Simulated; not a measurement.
# Si, a composed functional: a self-consistent calculation at fixed positions

Program: an electronic-structure code (development build), plane waves with its own PAW datasets. The system is an isolated atom, molecule or cluster in a periodic box.

## Input

Lengths are in Å, energies in eV and positions fractional. Keys for the starting density, mixing and convergence are left out.

```yaml
crystal:
  lattice:
    - [8.537591, 0.0, 0.0]
    - [0.0, 9.843438, 0.0]
    - [0.0, 0.0, 10.574587]
  atoms:
    - { symbol: Si, position: [0.2536, 0.767686, 0.375555] }
kpoints:
  mp_grid: { grid: [1, 1, 1], shift: [0.0, 0.0, 0.0] }
magnetization:
  spin_polarized: false
scf:
  occupations: { method: fermi_dirac }
  lower_state_search: "off"
hamiltonian:
  pseudopotentials: { kind: paw }
  xc: { exchange: { rpbe: 0.51, slater: 0.49 }, correlation: pbe }
basis:
  ecutwfc: 420
```

## Result

- Free energy: -611.4676 eV per cell, -611.4676 eV per atom (its zero depends on the PAW datasets)
- Energy extrapolated to zero smearing: -611.2767 eV per cell
- Valence electrons: 4
- k-points at the start of the run: 1
- Spin: not polarised

Electrons near each atom are the smooth valence density's integral over a sphere (radii in Å: Si 1.40). The spheres may overlap, only waves up to 11 Å⁻¹ are summed, and the values aren't ionic charges.

| Atom | Electrons |
|---|---|
| Si 1 | 2.54 |

Long-wave Fourier components of the smooth valence density, as its integral over the cell times exp(-iG·r), in electrons:

| h k l | d, Å | Re | Im |
|---|---|---|---|
| 0 0 1 | 10.575 | -2.51 | -2.50 |
| 0 1 0 | 9.843 | 0.39 | 3.46 |
| 1 0 0 | 8.538 | -0.08 | -3.33 |
| 0 1 1 | 7.205 | 1.92 | -2.42 |
| 0 1 -1 | 7.205 | -2.41 | -1.94 |
| 1 0 1 | 6.643 | -2.04 | 2.15 |
| 1 0 -1 | 6.643 | 2.13 | 2.05 |
| 1 1 0 | 6.450 | 2.88 | -0.39 |
| 1 -1 0 | 6.450 | -2.90 | -0.26 |
| 1 1 1 | 5.506 | -2.07 | -1.56 |
| 1 1 -1 | 5.506 | -1.58 | 2.05 |
| 1 -1 1 | 5.506 | 1.67 | 1.98 |
| 1 -1 -1 | 5.506 | 1.99 | -1.66 |
| 0 0 2 | 5.287 | 0.02 | 2.49 |

This state isn't known to be the ground state.
